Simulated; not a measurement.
# Mg2Sn2Ni4, r2SCAN: a self-consistent calculation at fixed positions

Program: an electronic-structure code (development build), plane waves with its own PAW datasets. The cell is strained, with displaced atoms. It was generated, and needn't be a real material.

## Input

Lengths are in Å, energies in eV and positions fractional. Keys for the starting density, mixing and convergence are left out.

```yaml
crystal:
  lattice:
    - [-3.000483, 5.947945, 3.038494]
    - [2.98149, 0.031478, 2.956545]
    - [2.987859, 2.955106, 0.025108]
  atoms:
    - { symbol: Mg, position: [0.259082, 0.710597, 0.488536] }
    - { symbol: Mg, position: [0.739656, 0.266795, 0.501655] }
    - { symbol: Sn, position: [0.980666, 0.952482, 0.047954] }
    - { symbol: Sn, position: [0.493465, 0.516806, 0.998065] }
    - { symbol: Ni, position: [0.110183, 0.369847, 0.234884] }
    - { symbol: Ni, position: [0.611277, 0.889296, 0.250675] }
    - { symbol: Ni, position: [0.371461, 0.158883, 0.758929] }
    - { symbol: Ni, position: [0.891145, 0.647707, 0.722948] }
kpoints:
  mp_grid: { grid: [3, 5, 5], shift: [0.5, 0.5, 0.5] }
magnetization:
  spin_polarized: false
scf:
  occupations: { method: gaussian, width: 0.0203 }
  lower_state_search: "off"
hamiltonian:
  pseudopotentials: { kind: paw }
  xc: r2scan
basis:
  ecutwfc: 500
```

## Result

- Free energy: -39311.9281 eV per cell, -4913.9910 eV per atom (its zero depends on the PAW datasets)
- Energy extrapolated to zero smearing: -39311.9274 eV per cell
- Valence electrons: 120
- k-points at the start of the run: 38
- Spin: not polarised

Electrons near each atom are the smooth valence density's integral over a sphere (radii in Å: Mg 1.40, Sn 1.40, Ni 1.38). The spheres may overlap, only waves up to 11 Å⁻¹ are summed, and the values aren't ionic charges.

| Atom | Electrons |
|---|---|
| Mg 1 | 9.60 |
| Mg 2 | 9.56 |
| Sn 3 | 12.74 |
| Sn 4 | 12.75 |
| Ni 5 | 17.95 |
| Ni 6 | 18.04 |
| Ni 7 | 17.99 |
| Ni 8 | 18.04 |

Long-wave Fourier components of the smooth valence density, as the integral over the cell of the density times exp(-iG·r), in electrons:

| h k l | d, Å | Re | Im |
|---|---|---|---|
| 1 0 0 | 6.925 | 0.30 | -0.47 |
| 0 1 1 | 3.600 | 3.82 | -4.63 |
| 0 1 0 | 3.550 | -2.69 | 1.65 |
| 1 0 1 | 3.549 | 0.36 | -4.19 |
| 2 0 0 | 3.462 | 10.5 | 3.00 |
| 1 1 1 | 3.448 | -4.46 | -0.86 |
| 0 0 1 | 3.409 | 2.28 | -3.20 |
| 1 -1 0 | 3.399 | 3.77 | 0.89 |
| 1 -1 -1 | 2.989 | -24.0 | -3.41 |
| 1 1 0 | 2.964 | -24.2 | 8.13 |
| 2 0 1 | 2.956 | -23.5 | -4.65 |
| 2 1 1 | 2.744 | -3.54 | 3.81 |
| 1 0 -1 | 2.727 | -1.90 | -0.90 |
| 2 -1 0 | 2.717 | 2.69 | -6.02 |

This state isn't known to be the ground state. Spin polarisation was switched off, and a magnetic state may lie much lower.
